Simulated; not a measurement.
# Ni6Zr2, PBEsol: a self-consistent calculation at fixed positions

Program: an electronic-structure code (development build), plane waves with its own PAW datasets. The cell matches entry 1523228 of the Crystallography Open Database, at 1.024 times its volume per atom.

## Input

Lengths are in Å, energies in eV and positions fractional. Keys for the starting density, mixing and convergence are left out.

```yaml
crystal:
  lattice:
    - [5.37009221, 0.0, 0.0]
    - [-2.6850461, 4.65063897, 0.0]
    - [0.0, 0.0, 4.35595428]
  atoms:
    - { symbol: Ni, position: [0.84, 0.68, 0.25] }
    - { symbol: Ni, position: [0.16, 0.84, 0.75] }
    - { symbol: Ni, position: [0.32, 0.16, 0.25] }
    - { symbol: Ni, position: [0.16, 0.32, 0.75] }
    - { symbol: Ni, position: [0.84, 0.16, 0.25] }
    - { symbol: Ni, position: [0.68, 0.84, 0.75] }
    - { symbol: Zr, position: [0.3333, 0.6667, 0.25] }
    - { symbol: Zr, position: [0.6666, 0.3333, 0.75] }
kpoints:
  mp_grid: { grid: [4, 4, 4], shift: [0.0, 0.0, 0.5] }
magnetization:
  spin_polarized: false
scf:
  occupations: { method: fermi_dirac }
  lower_state_search: "off"
hamiltonian:
  pseudopotentials: { kind: paw }
  xc: pbesol
basis:
  ecutwfc: 420
```

## Result

- Free energy: -43090.6960 eV per cell, -5386.3370 eV per atom (its zero depends on the PAW datasets)
- Energy extrapolated to zero smearing: -43090.6361 eV per cell
- Valence electrons: 132
- k-points at the start of the run: 14
- Spin: not polarised

Electrons near each atom are the smooth valence density's integral over a sphere (radii in Å: Ni 1.38, Zr 1.40). The spheres may overlap, only waves up to 11 Å⁻¹ are summed, and the values aren't ionic charges.

| Atom | Electrons |
|---|---|
| Ni 1 | 17.81 |
| Ni 2 | 17.81 |
| Ni 3 | 17.81 |
| Ni 4 | 17.81 |
| Ni 5 | 17.81 |
| Ni 6 | 17.81 |
| Zr 7 | 10.23 |
| Zr 8 | 10.23 |

Long-wave Fourier components of the smooth valence density, as its integral over the cell times exp(-iG·r), in electrons:

| h k l | d, Å | Re | Im |
|---|---|---|---|
| 0 1 0 | 4.651 | 11.8 | 0.00 |
| 1 0 0 | 4.651 | 11.8 | 0.00 |
| 1 -1 0 | 4.651 | 11.8 | 0.00 |
| 0 1 1 | 3.179 | -11.0 | 0.00 |
| 0 1 -1 | 3.179 | 11.0 | 0.00 |
| 1 0 1 | 3.179 | 11.0 | 0.00 |
| 1 0 -1 | 3.179 | -11.0 | 0.00 |
| 1 -1 1 | 3.179 | -11.0 | 0.00 |
| 1 -1 -1 | 3.179 | 11.0 | 0.00 |
| 1 1 0 | 2.685 | -15.0 | 0.00 |
| 1 -2 0 | 2.685 | -15.0 | 0.00 |
| 2 -1 0 | 2.685 | -15.0 | 0.01 |
| 0 2 0 | 2.325 | -39.0 | 0.00 |
| 2 0 0 | 2.325 | -39.0 | 0.00 |

This state isn't known to be the ground state.
